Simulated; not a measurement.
# PbCu6O8, r2SCAN: a self-consistent calculation at fixed positions

Program: an electronic-structure code (development build), plane waves with its own PAW datasets. The cell matches entry 9007698 of the Crystallography Open Database, at 1.047 times its volume per atom.

## Input

Lengths are in Å, energies in eV and positions fractional. Keys for the starting density, mixing and convergence are left out.

```yaml
crystal:
  lattice:
    - [0.0, 4.37774451, 4.37774451]
    - [4.37774451, 0.0, 4.37774451]
    - [4.37774451, 4.37774451, 0.0]
  atoms:
    - { symbol: Pb, position: [0.0, 0.0, 0.0] }
    - { symbol: Cu, position: [0.5, 0.0, 0.0] }
    - { symbol: Cu, position: [0.5, 0.0, 0.5] }
    - { symbol: Cu, position: [0.0, 0.5, 0.5] }
    - { symbol: Cu, position: [0.0, 0.5, 0.0] }
    - { symbol: Cu, position: [0.5, 0.5, 0.0] }
    - { symbol: Cu, position: [0.0, 0.0, 0.5] }
    - { symbol: O, position: [0.25, 0.25, 0.25] }
    - { symbol: O, position: [0.75, 0.75, 0.75] }
    - { symbol: O, position: [0.748, 0.252, 0.252] }
    - { symbol: O, position: [0.252, 0.748, 0.252] }
    - { symbol: O, position: [0.252, 0.748, 0.748] }
    - { symbol: O, position: [0.748, 0.252, 0.748] }
    - { symbol: O, position: [0.252, 0.252, 0.748] }
    - { symbol: O, position: [0.748, 0.748, 0.252] }
kpoints:
  mp_grid: { grid: [4, 4, 4], shift: [0.0, 0.0, 0.0] }
magnetization:
  spin_polarized: false
scf:
  occupations: { method: fermi_dirac }
  lower_state_search: "off"
hamiltonian:
  pseudopotentials: { kind: paw }
  xc: r2scan
basis:
  ecutwfc: 500
```

## Result

- Free energy: -56243.6857 eV per cell, -3749.5790 eV per atom (its zero depends on the PAW datasets)
- Energy extrapolated to zero smearing: -56243.5330 eV per cell
- Valence electrons: 176
- k-points at the start of the run: 8
- Spin: not polarised

Electrons near each atom are the smooth valence density's integral over a sphere (radii in Å: Pb 1.40, Cu 1.40, O 0.95). The spheres may overlap, only waves up to 11 Å⁻¹ are summed, and the values aren't ionic charges.

| Atom | Electrons |
|---|---|
| Pb 1 | 12.20 |
| Cu 2 | 18.34 |
| Cu 3 | 18.34 |
| Cu 4 | 18.34 |
| Cu 5 | 18.34 |
| Cu 6 | 18.34 |
| Cu 7 | 18.34 |
| O 8 | 5.64 |
| O 9 | 5.64 |
| O 10 | 5.65 |
| O 11 | 5.65 |
| O 12 | 5.65 |
| O 13 | 5.65 |
| O 14 | 5.65 |
| O 15 | 5.65 |

Long-wave Fourier components of the smooth valence density, as its integral over the cell times exp(-iG·r), in electrons:

| h k l | d, Å | Re | Im |
|---|---|---|---|
| 0 0 1 | 5.055 | 10.2 | 0.00 |
| 0 1 0 | 5.055 | 10.2 | 0.00 |
| 1 0 0 | 5.055 | 10.2 | 0.00 |
| 1 1 1 | 5.055 | 10.2 | 0.00 |
| 0 1 1 | 4.378 | -22.8 | 0.00 |
| 1 0 1 | 4.378 | -22.8 | 0.00 |
| 1 1 0 | 4.378 | -22.8 | 0.00 |
| 0 1 -1 | 3.095 | -21.6 | 0.00 |
| 1 0 -1 | 3.095 | -21.6 | 0.00 |
| 1 1 2 | 3.095 | -21.6 | 0.00 |
| 1 2 1 | 3.095 | -21.6 | 0.00 |
| 1 -1 0 | 3.095 | -21.6 | 0.00 |
| 2 1 1 | 3.095 | -21.6 | 0.00 |
| 0 1 2 | 2.640 | 6.56 | 0.00 |

This state isn't known to be the ground state.
